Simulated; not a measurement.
# K2GeClF5, PBE: a self-consistent calculation at fixed positions

Program: an electronic-structure code (development build), plane waves with its own PAW datasets. The cell is a crystal's, with a point defect. It was generated, and needn't be a real material.

## Input

Lengths are in Å, energies in eV and positions fractional. Keys for the starting density, mixing and convergence are left out.

```yaml
crystal:
  lattice:
    - [3.004523, 5.096057, 0.102243]
    - [-3.023546, 5.10704, -0.015416]
    - [0.097352, 0.041477, 4.724467]
  atoms:
    - { symbol: K, position: [0.336594, 0.335553, 0.708684] }
    - { symbol: K, position: [0.664123, 0.672864, 0.314534] }
    - { symbol: Ge, position: [0.022976, 0.000234, 0.993931] }
    - { symbol: Cl, position: [0.158239, 0.695121, 0.206666] }
    - { symbol: F, position: [0.133492, 0.160322, 0.216756] }
    - { symbol: F, position: [0.726121, 0.137436, 0.235609] }
    - { symbol: F, position: [0.846109, 0.291123, 0.794145] }
    - { symbol: F, position: [0.313546, 0.838387, 0.775653] }
    - { symbol: F, position: [0.860411, 0.841353, 0.784299] }
kpoints:
  mp_grid: { grid: [4, 4, 4], shift: [0.0, 0.5, 0.0] }
magnetization:
  spin_polarized: false
scf:
  occupations: { method: fermi_dirac }
  lower_state_search: "off"
hamiltonian:
  pseudopotentials: { kind: paw }
  xc: pbe
total_charge: 2
basis:
  ecutwfc: 420
```

## Result

- Free energy: -12501.8413 eV per cell, -1389.0935 eV per atom (its zero depends on the PAW datasets)
- Energy extrapolated to zero smearing: -12501.6694 eV per cell
- Valence electrons: 72
- k-points at the start of the run: 32
- Spin: not polarised

Electrons near each atom are the smooth valence density's integral over a sphere (radii in Å: K 1.40, Ge 1.40, Cl 1.28, F 0.96). The spheres may overlap, only waves up to 11 Å⁻¹ are summed, and the values aren't ionic charges.

| Atom | Electrons |
|---|---|
| K 1 | 7.78 |
| K 2 | 7.79 |
| Ge 3 | 15.17 |
| Cl 4 | 6.25 |
| F 5 | 6.66 |
| F 6 | 6.55 |
| F 7 | 6.59 |
| F 8 | 6.63 |
| F 9 | 6.54 |

Long-wave Fourier components of the smooth valence density, as its integral over the cell times exp(-iG·r), in electrons:

| h k l | d, Å | Re | Im |
|---|---|---|---|
| 0 1 0 | 5.197 | 15.9 | -0.46 |
| 1 0 0 | 5.178 | 15.8 | -0.23 |
| 1 1 0 | 5.101 | 16.2 | -2.63 |
| 0 0 1 | 4.721 | 14.3 | 1.86 |
| 1 0 1 | 3.567 | 18.7 | -2.46 |
| 0 1 -1 | 3.540 | 13.7 | 0.13 |
| 1 1 1 | 3.495 | 9.93 | -0.33 |
| 0 1 1 | 3.450 | 12.8 | -1.65 |
| 1 1 -1 | 3.435 | 17.5 | -2.65 |
| 1 0 -1 | 3.416 | 10.7 | -1.74 |
| 1 -1 0 | 3.012 | 11.9 | 2.13 |
| 1 2 0 | 2.967 | 11.7 | -2.96 |
| 2 1 0 | 2.956 | 8.11 | -1.33 |
| 0 2 0 | 2.599 | -9.41 | 0.65 |

This state isn't known to be the ground state.
